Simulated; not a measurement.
# Sb2Ca4Ba2Cr2S4, r2SCAN: a self-consistent calculation at fixed positions

Program: an electronic-structure code (development build), plane waves with its own PAW datasets. The cell is a stack of two films. It was generated, and needn't be a real material.

## Input

Lengths are in Å, energies in eV and positions fractional. Keys for the starting density, mixing and convergence are left out.

```yaml
crystal:
  lattice:
    - [4.899865, 0.073333, -0.099152]
    - [-0.069206, -4.459241, 0.047576]
    - [-0.382873, -0.194669, 18.409704]
  atoms:
    - { symbol: Sb, position: [0.726981, 0.460057, 0.400306] }
    - { symbol: Ca, position: [0.220773, 0.9758, 0.379868] }
    - { symbol: Ca, position: [0.705667, 0.45709, 0.220755] }
    - { symbol: Ca, position: [0.214376, 0.483348, 0.055303] }
    - { symbol: Ca, position: [0.737339, 0.972944, 0.06035] }
    - { symbol: Sb, position: [0.217883, 0.969158, 0.189829] }
    - { symbol: Ba, position: [0.51282, 0.29904, 0.633623] }
    - { symbol: Ba, position: [0.010271, 0.797977, 0.816171] }
    - { symbol: Cr, position: [0.014899, 0.776816, 0.525988] }
    - { symbol: Cr, position: [0.509838, 0.294869, 0.926869] }
    - { symbol: S, position: [0.501972, 0.772665, 0.50541] }
    - { symbol: S, position: [0.016076, 0.284008, 0.947915] }
    - { symbol: S, position: [0.986966, 0.774864, 0.648813] }
    - { symbol: S, position: [0.478552, 0.279085, 0.802456] }
kpoints:
  mp_grid: { grid: [4, 4, 1], shift: [0.0, 0.0, 0.5] }
magnetization:
  spin_polarized: false
scf:
  occupations: { method: fermi_dirac }
  lower_state_search: "off"
hamiltonian:
  pseudopotentials: { kind: paw }
  xc: r2scan
basis:
  ecutwfc: 500
```

## Result

- Free energy: -42613.0556 eV per cell, -3043.7897 eV per atom (its zero depends on the PAW datasets)
- Energy extrapolated to zero smearing: -42612.8100 eV per cell
- Valence electrons: 142
- k-points at the start of the run: 10
- Spin: not polarised

Electrons near each atom are the smooth valence density's integral over a sphere (radii in Å: Sb 1.40, Ca 1.40, Ba 1.40, Cr 1.40, S 1.32). The spheres may overlap, only waves up to 11 Å⁻¹ are summed, and the values aren't ionic charges.

| Atom | Electrons |
|---|---|
| Sb 1 | 13.13 |
| Ca 2 | 8.38 |
| Ca 3 | 8.33 |
| Ca 4 | 8.68 |
| Ca 5 | 8.47 |
| Sb 6 | 13.20 |
| Ba 7 | 7.35 |
| Ba 8 | 7.34 |
| Cr 9 | 13.14 |
| Cr 10 | 13.15 |
| S 11 | 5.38 |
| S 12 | 5.50 |
| S 13 | 5.40 |
| S 14 | 5.40 |

Long-wave Fourier components of the smooth valence density, as its integral over the cell times exp(-iG·r), in electrons:

| h k l | d, Å | Re | Im |
|---|---|---|---|
| 0 0 1 | 18.395 | 0.75 | -8.86 |
| 0 0 2 | 9.198 | 17.7 | 2.54 |
| 0 0 3 | 6.132 | -10.5 | 2.74 |
| 1 0 0 | 4.895 | 0.95 | -0.95 |
| 1 0 -1 | 4.779 | -7.69 | -4.68 |
| 1 0 1 | 4.684 | -10.5 | -8.83 |
| 0 0 4 | 4.599 | -6.27 | 11.2 |
| 0 1 0 | 4.457 | -1.54 | -0.76 |
| 1 0 -2 | 4.396 | 10.1 | 12.8 |
| 0 1 1 | 4.352 | 4.82 | -27.7 |
| 0 1 -1 | 4.312 | -1.69 | -20.7 |
| 1 0 2 | 4.250 | -5.50 | -4.04 |
| 0 1 2 | 4.043 | 8.67 | -7.22 |
| 0 1 -2 | 3.979 | -20.1 | 13.5 |

This state isn't known to be the ground state.
